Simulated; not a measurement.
# WSr2O6Co, PBE: a self-consistent calculation at fixed positions

Program: an electronic-structure code (development build), plane waves with its own PAW datasets. The cell is strained, with displaced atoms. It was generated, and needn't be a real material.

## Input

Lengths are in Å, energies in eV and positions fractional. Keys for the starting density, mixing and convergence are left out.

```yaml
crystal:
  lattice:
    - [-0.084739, 3.948201, 4.105311]
    - [4.021083, -0.023217, 4.04379]
    - [3.922146, 3.787743, 0.075719]
  atoms:
    - { symbol: W, position: [0.005997, 0.98636, 0.977941] }
    - { symbol: Sr, position: [0.281584, 0.210434, 0.263845] }
    - { symbol: Sr, position: [0.794747, 0.765835, 0.741526] }
    - { symbol: O, position: [0.710186, 0.236075, 0.277573] }
    - { symbol: O, position: [0.190182, 0.761317, 0.276423] }
    - { symbol: O, position: [0.301756, 0.685662, 0.739561] }
    - { symbol: O, position: [0.707067, 0.283652, 0.777807] }
    - { symbol: O, position: [0.23102, 0.267725, 0.702259] }
    - { symbol: O, position: [0.759134, 0.773955, 0.188949] }
    - { symbol: Co, position: [0.459249, 0.505081, 0.526721] }
kpoints:
  mp_grid: { grid: [4, 4, 4], shift: [0.5, 0.5, 0.5] }
magnetization:
  spin_polarized: false
scf:
  occupations: { method: fermi_dirac }
  lower_state_search: "off"
hamiltonian:
  pseudopotentials: { kind: paw }
  xc: pbe
basis:
  ecutwfc: 420
```

## Result

- Free energy: -26008.2412 eV per cell, -2600.8241 eV per atom (its zero depends on the PAW datasets)
- Energy extrapolated to zero smearing: -26008.1649 eV per cell
- Valence electrons: 87
- k-points at the start of the run: 32
- Spin: not polarised

Electrons near each atom are the smooth valence density's integral over a sphere (radii in Å: W 1.40, Sr 1.40, O 0.95, Co 1.39). The spheres may overlap, only waves up to 11 Å⁻¹ are summed, and the values aren't ionic charges.

| Atom | Electrons |
|---|---|
| W 1 | 13.01 |
| Sr 2 | 8.08 |
| Sr 3 | 8.13 |
| O 4 | 5.63 |
| O 5 | 5.76 |
| O 6 | 5.85 |
| O 7 | 5.70 |
| O 8 | 5.70 |
| O 9 | 5.76 |
| Co 10 | 18.10 |

Long-wave Fourier components of the smooth valence density, as its integral over the cell times exp(-iG·r), in electrons:

| h k l | d, Å | Re | Im |
|---|---|---|---|
| 1 0 0 | 4.710 | -4.99 | -3.77 |
| 0 1 0 | 4.612 | -4.33 | 1.06 |
| 1 1 1 | 4.574 | -4.43 | 1.54 |
| 0 0 1 | 4.458 | -6.21 | 3.96 |
| 1 1 0 | 4.035 | 20.9 | 10.6 |
| 0 1 1 | 4.011 | 20.6 | -4.31 |
| 1 0 1 | 3.875 | 20.6 | 6.50 |
| 1 -1 0 | 2.854 | 19.9 | -0.42 |
| 1 2 1 | 2.851 | 18.7 | -4.22 |
| 2 1 1 | 2.845 | 17.9 | -2.94 |
| 1 0 -1 | 2.838 | 17.4 | 8.48 |
| 0 1 -1 | 2.747 | 18.3 | 8.15 |
| 1 1 2 | 2.724 | 16.3 | 4.24 |
| 2 1 0 | 2.454 | -9.38 | -4.19 |

This state isn't known to be the ground state.
